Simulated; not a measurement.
# ZrB2Rh2, r2SCAN with spin-orbit coupling: a self-consistent calculation at fixed positions

Program: an electronic-structure code (development build), plane waves with its own PAW datasets. The cell is a known structure type with other elements put in, then strained and with its atoms displaced. It was generated, and needn't be a real material.

## Input

Lengths are in Å, energies in eV and positions fractional. Keys for the starting density, mixing and convergence are left out.

```yaml
crystal:
  lattice:
    - [0.000753, 3.489957, -0.00062]
    - [3.484931, 0.000753, 0.003621]
    - [1.738169, 1.746155, -4.493104]
  atoms:
    - { symbol: Zr, position: [0.989636, 0.997453, 0.998887] }
    - { symbol: B, position: [0.369587, 0.389502, 0.240261] }
    - { symbol: B, position: [0.604071, 0.613647, 0.778632] }
    - { symbol: Rh, position: [0.755427, 0.261256, 0.484204] }
    - { symbol: Rh, position: [0.253628, 0.758508, 0.500441] }
kpoints:
  mp_grid: { grid: [6, 6, 4], shift: [0.0, 0.5, 0.5] }
magnetization:
  noncollinear: true
  spin_orbit: true
scf:
  occupations: { method: fermi_dirac }
hamiltonian:
  pseudopotentials: { kind: paw_fr }
  xc: r2scan
basis:
  ecutwfc: 500
```

## Result

- Free energy: -17322.3146 eV per cell, -3464.4629 eV per atom (its zero depends on the PAW datasets)
- Energy extrapolated to zero smearing: -17322.2830 eV per cell
- Valence electrons: 52
- k-points at the start of the run: 72
- Spin: spinor wavefunctions, with every site's spin moment under 0.01 μB

Electrons near each atom are the smooth valence density's integral over a sphere (radii in Å: Zr 1.40, B 1.15, Rh 1.40). The spheres may overlap, only waves up to 11 Å⁻¹ are summed, and the values aren't ionic charges.

| Atom | Electrons |
|---|---|
| Zr 1 | 10.19 |
| B 2 | 3.36 |
| B 3 | 3.13 |
| Rh 4 | 17.34 |
| Rh 5 | 17.33 |

Long-wave Fourier components of the smooth valence density, as its integral over the cell times exp(-iG·r), in electrons:

| h k l | d, Å | Re | Im |
|---|---|---|---|
| 0 0 1 | 4.495 | -18.3 | -1.30 |
| 1 0 1 | 3.254 | 5.13 | 0.44 |
| 1 0 0 | 3.253 | 4.29 | 0.23 |
| 0 1 0 | 3.252 | 3.88 | 0.15 |
| 0 1 1 | 3.247 | 3.20 | 0.33 |
| 1 1 1 | 2.466 | -11.2 | 1.18 |
| 1 -1 0 | 2.466 | -11.3 | -0.19 |
| 0 1 -1 | 2.274 | 5.81 | -0.03 |
| 1 0 2 | 2.274 | 3.30 | 0.18 |
| 1 0 -1 | 2.273 | 3.96 | 0.42 |
| 0 1 2 | 2.270 | 6.38 | 0.06 |
| 0 0 2 | 2.247 | 17.9 | 1.77 |
| 1 1 0 | 2.163 | 18.6 | -1.04 |
| 1 -1 1 | 2.163 | 18.6 | 1.41 |

This state isn't known to be the ground state.
